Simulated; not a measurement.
# Eu2Rh2Al8B4, a composed functional: a self-consistent calculation at fixed positions

Program: an electronic-structure code (development build), plane waves with its own PAW datasets. The cell is a slab in vacuum. It was generated, and needn't be a real material.

## Input

Lengths are in Å, energies in eV and positions fractional. Keys for the starting density, mixing and convergence are left out.

```yaml
crystal:
  lattice:
    - [4.043259, 0.0, 0.0]
    - [0.192309, -8.024831, 0.0]
    - [0.0, 0.0, 15.427289]
  atoms:
    - { symbol: Eu, position: [0.002767, 0.484706, 0.062713] }
    - { symbol: Eu, position: [0.005556, 0.52173, 0.338353] }
    - { symbol: Rh, position: [0.964074, 0.996781, 0.063199] }
    - { symbol: Rh, position: [0.940765, 0.990182, 0.337621] }
    - { symbol: Al, position: [0.988191, 0.155779, 0.210711] }
    - { symbol: Al, position: [0.969741, 0.196837, 0.457929] }
    - { symbol: Al, position: [0.473994, 0.17246, 0.057168] }
    - { symbol: Al, position: [0.51167, 0.157716, 0.326172] }
    - { symbol: Al, position: [0.014268, 0.834051, 0.20281] }
    - { symbol: Al, position: [0.92692, 0.855544, 0.461818] }
    - { symbol: Al, position: [0.53221, 0.817763, 0.065116] }
    - { symbol: Al, position: [0.428693, 0.803924, 0.315185] }
    - { symbol: B, position: [0.493417, 0.362189, 0.197596] }
    - { symbol: B, position: [0.498918, 0.371324, 0.479303] }
    - { symbol: B, position: [0.489047, 0.633016, 0.200341] }
    - { symbol: B, position: [0.481145, 0.651686, 0.447831] }
kpoints:
  mp_grid: { grid: [5, 3, 1], shift: [0.5, 0.5, 0.0] }
magnetization:
  spin_polarized: false
scf:
  occupations: { method: fermi_dirac }
  lower_state_search: "off"
hamiltonian:
  pseudopotentials: { kind: paw }
  xc: { exchange: { slater: 0.48, pbe: 0.52 }, correlation: lda }
basis:
  ecutwfc: 420
```

## Result

- Free energy: -35018.0336 eV per cell, -2188.6271 eV per atom (its zero depends on the PAW datasets)
- Energy extrapolated to zero smearing: -35017.1091 eV per cell
- Valence electrons: 104
- k-points at the start of the run: 8
- Spin: not polarised

Electrons near each atom are the smooth valence density's integral over a sphere (radii in Å: Eu 1.40, Rh 1.40, Al 1.40, B 1.15). The spheres may overlap, only waves up to 11 Å⁻¹ are summed, and the values aren't ionic charges.

| Atom | Electrons |
|---|---|
| Eu 1 | 14.70 |
| Eu 2 | 14.75 |
| Rh 3 | 16.50 |
| Rh 4 | 17.00 |
| Al 5 | 2.27 |
| Al 6 | 2.03 |
| Al 7 | 2.13 |
| Al 8 | 2.47 |
| Al 9 | 2.38 |
| Al 10 | 2.18 |
| Al 11 | 2.19 |
| Al 12 | 2.47 |
| B 13 | 2.37 |
| B 14 | 2.22 |
| B 15 | 2.48 |
| B 16 | 2.35 |

Long-wave Fourier components of the smooth valence density, as its integral over the cell times exp(-iG·r), in electrons:

| h k l | d, Å | Re | Im |
|---|---|---|---|
| 0 0 1 | 15.427 | 8.19 | -62.0 |
| 0 1 0 | 8.025 | 3.27 | 2.16 |
| 0 0 2 | 7.714 | 8.69 | 4.86 |
| 0 1 1 | 7.119 | 5.12 | -4.60 |
| 0 1 -1 | 7.119 | -0.62 | -0.10 |
| 0 1 2 | 5.561 | -3.68 | -1.85 |
| 0 1 -2 | 5.561 | 3.57 | -3.60 |
| 0 0 3 | 5.142 | 30.8 | -31.0 |
| 0 1 3 | 4.330 | 5.43 | 0.86 |
| 0 1 -3 | 4.330 | 5.71 | 4.36 |
| 1 0 0 | 4.042 | 40.9 | 7.03 |
| 0 2 0 | 4.012 | 42.7 | 1.06 |
| 1 0 1 | 3.910 | 14.2 | -25.1 |
| 1 0 -1 | 3.910 | 5.62 | 25.0 |

This state isn't known to be the ground state.
